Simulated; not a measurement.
# F6Cs2Cu, a composed functional: a self-consistent calculation at fixed positions

Program: an electronic-structure code (development build), plane waves with its own PAW datasets. The cell is a slab in vacuum. It was generated, and needn't be a real material.

## Input

Lengths are in Å, energies in eV and positions fractional. Keys for the starting density, mixing and convergence are left out.

```yaml
crystal:
  lattice:
    - [6.516691, 0.0, 0.0]
    - [-3.198179, 5.652955, 0.0]
    - [0.0, 0.0, 14.045362]
  atoms:
    - { symbol: F, position: [0.964806, 0.049629, 0.257349] }
    - { symbol: F, position: [0.699155, 0.291101, 0.106321] }
    - { symbol: F, position: [0.993158, 0.420522, 0.2561] }
    - { symbol: F, position: [0.567574, 0.026382, 0.242964] }
    - { symbol: F, position: [0.659609, 0.88266, 0.123701] }
    - { symbol: F, position: [0.121395, 0.300809, 0.119619] }
    - { symbol: Cs, position: [0.185698, 0.860504, 0.091596] }
    - { symbol: Cs, position: [0.538429, 0.50988, 0.272879] }
    - { symbol: Cu, position: [0.815456, 0.122705, 0.168793] }
kpoints:
  mp_grid: { grid: [3, 3, 1], shift: [0.0, 0.0, 0.0] }
magnetization:
  spin_polarized: true
scf:
  occupations: { method: fermi_dirac }
hamiltonian:
  pseudopotentials: { kind: paw }
  xc: { exchange: r2scan, correlation: pbesol }
basis:
  ecutwfc: 500
```

## Result

- Free energy: -22894.9017 eV per cell, -2543.8780 eV per atom (its zero depends on the PAW datasets)
- Energy extrapolated to zero smearing: -22894.8557 eV per cell
- Valence electrons: 79
- k-points at the start of the run: 5
- Spin: collinear
- Total spin moment of the cell: about 1.0 μB

Electrons near each atom are the smooth valence density's integral over a sphere (radii in Å: F 0.96, Cs 1.40, Cu 1.40). The spheres may overlap, only waves up to 11 Å⁻¹ are summed, and the values aren't ionic charges. The spin moments are the program's own, from other spheres that don't overlap.

| Atom | Electrons | Spin moment, μB |
|---|---|---|
| F 1 | 6.72 | 0.10 |
| F 2 | 6.71 | 0.09 |
| F 3 | 6.60 | -0.23 |
| F 4 | 6.75 | 0.15 |
| F 5 | 6.99 | 0.07 |
| F 6 | 6.71 | 0.09 |
| Cs 7 | 6.69 | 0.00 |
| Cs 8 | 6.68 | 0.00 |
| Cu 9 | 21.56 | 0.66 |

Long-wave Fourier components of the smooth valence density, as its integral over the cell times exp(-iG·r), in electrons:

| h k l | d, Å | Re | Im |
|---|---|---|---|
| 0 0 1 | 14.045 | 30.2 | -64.1 |
| 0 0 2 | 7.023 | -31.4 | -39.2 |
| 1 0 0 | 5.672 | 9.50 | 23.2 |
| 0 1 0 | 5.653 | 18.1 | -21.5 |
| 1 -1 0 | 5.620 | -11.0 | 26.2 |
| 1 0 1 | 5.259 | 25.5 | 0.31 |
| 1 0 -1 | 5.259 | -16.3 | 16.2 |
| 0 1 1 | 5.244 | -8.08 | -22.9 |
| 0 1 -1 | 5.244 | 29.5 | 6.32 |
| 1 -1 1 | 5.218 | 16.3 | 17.4 |
| 1 -1 -1 | 5.218 | -31.8 | 1.12 |
| 0 0 3 | 4.682 | -25.2 | 3.85 |
| 1 0 2 | 4.412 | 10.1 | -20.4 |
| 1 0 -2 | 4.412 | -19.3 | -7.49 |

This state isn't known to be the ground state.
